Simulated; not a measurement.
# C4Zn2N4, a composed functional: a self-consistent calculation at fixed positions

Program: an electronic-structure code (development build), plane waves with its own PAW datasets. The cell is strained, with displaced atoms. It was generated, and needn't be a real material.

## Input

Lengths are in Å, energies in eV and positions fractional. Keys for the starting density, mixing and convergence are left out.

```yaml
crystal:
  lattice:
    - [5.968493, 0.001, 0.001061]
    - [0.001, 5.96905, 0.001751]
    - [0.001061, 0.001751, 5.968599]
  atoms:
    - { symbol: C, position: [0.184574, 0.193323, 0.176803] }
    - { symbol: C, position: [0.183223, 0.804592, 0.826499] }
    - { symbol: C, position: [0.805908, 0.811667, 0.185465] }
    - { symbol: C, position: [0.80863, 0.188946, 0.814934] }
    - { symbol: Zn, position: [0.007753, 0.99132, 0.008159] }
    - { symbol: Zn, position: [0.493177, 0.490125, 0.50236] }
    - { symbol: "N", position: [0.30765, 0.298685, 0.308399] }
    - { symbol: "N", position: [0.300587, 0.70644, 0.684153] }
    - { symbol: "N", position: [0.690051, 0.703282, 0.308906] }
    - { symbol: "N", position: [0.70526, 0.300693, 0.697037] }
kpoints:
  mp_grid: { grid: [2, 2, 2], shift: [0, 0, 0] }
magnetization:
  spin_polarized: false
scf:
  occupations: { method: fermi_dirac, width: 0.0267 }
hamiltonian:
  pseudopotentials: { kind: paw }
  xc:
    exchange: pbe
    correlation: pbe
    exx: { coeff: 0.326, omega: 0.246 }
basis:
  ecutwfc: 420
```

## Result

The hybrid ran on the mesh above. Its free energy and density were then corrected to a 3×3×3 mesh, by adding the change that a PBE run showed between the two meshes.

- Free energy: -9173.2691 eV per cell, -917.3269 eV per atom (its zero depends on the PAW datasets)
- Valence electrons: 60
- k-points at the start of the run: 8
- Spin: not polarised

Electrons near each atom are the smooth valence density's integral over a sphere (radii in Å: C 1.06, Zn 1.40, N 1.02). The spheres may overlap, only waves up to 11 Å⁻¹ are summed, and the values aren't ionic charges.

| Atom | Electrons |
|---|---|
| C 1 | 4.29 |
| C 2 | 4.30 |
| C 3 | 4.46 |
| C 4 | 4.61 |
| Zn 5 | 12.26 |
| Zn 6 | 11.43 |
| N 7 | 5.16 |
| N 8 | 5.14 |
| N 9 | 5.25 |
| N 10 | 5.38 |

Long-wave Fourier components of the smooth valence density, as the integral over the cell of the density times exp(-iG·r), in electrons:

| h k l | d, Å | Re | Im |
|---|---|---|---|
| 0 1 0 | 5.969 | -0.28 | 0.02 |
| 0 0 1 | 5.969 | -0.70 | -0.43 |
| 1 0 0 | 5.968 | -0.69 | -0.74 |
| 0 1 1 | 4.222 | 23.2 | 0.18 |
| 1 1 0 | 4.221 | 22.7 | 0.93 |
| 1 0 1 | 4.221 | 23.0 | -0.08 |
| 1 -1 0 | 4.220 | 22.3 | -0.84 |
| 1 0 -1 | 4.220 | 23.5 | 0.04 |
| 0 1 -1 | 4.219 | 22.7 | 1.49 |
| 1 1 1 | 3.447 | 0.33 | 19.3 |
| 1 -1 -1 | 3.446 | -0.04 | 20.0 |
| 1 -1 1 | 3.445 | 0.53 | -21.9 |
| 1 1 -1 | 3.445 | 0.20 | -20.8 |
| 0 2 0 | 2.985 | -0.79 | 2.23 |

This state isn't known to be the ground state.
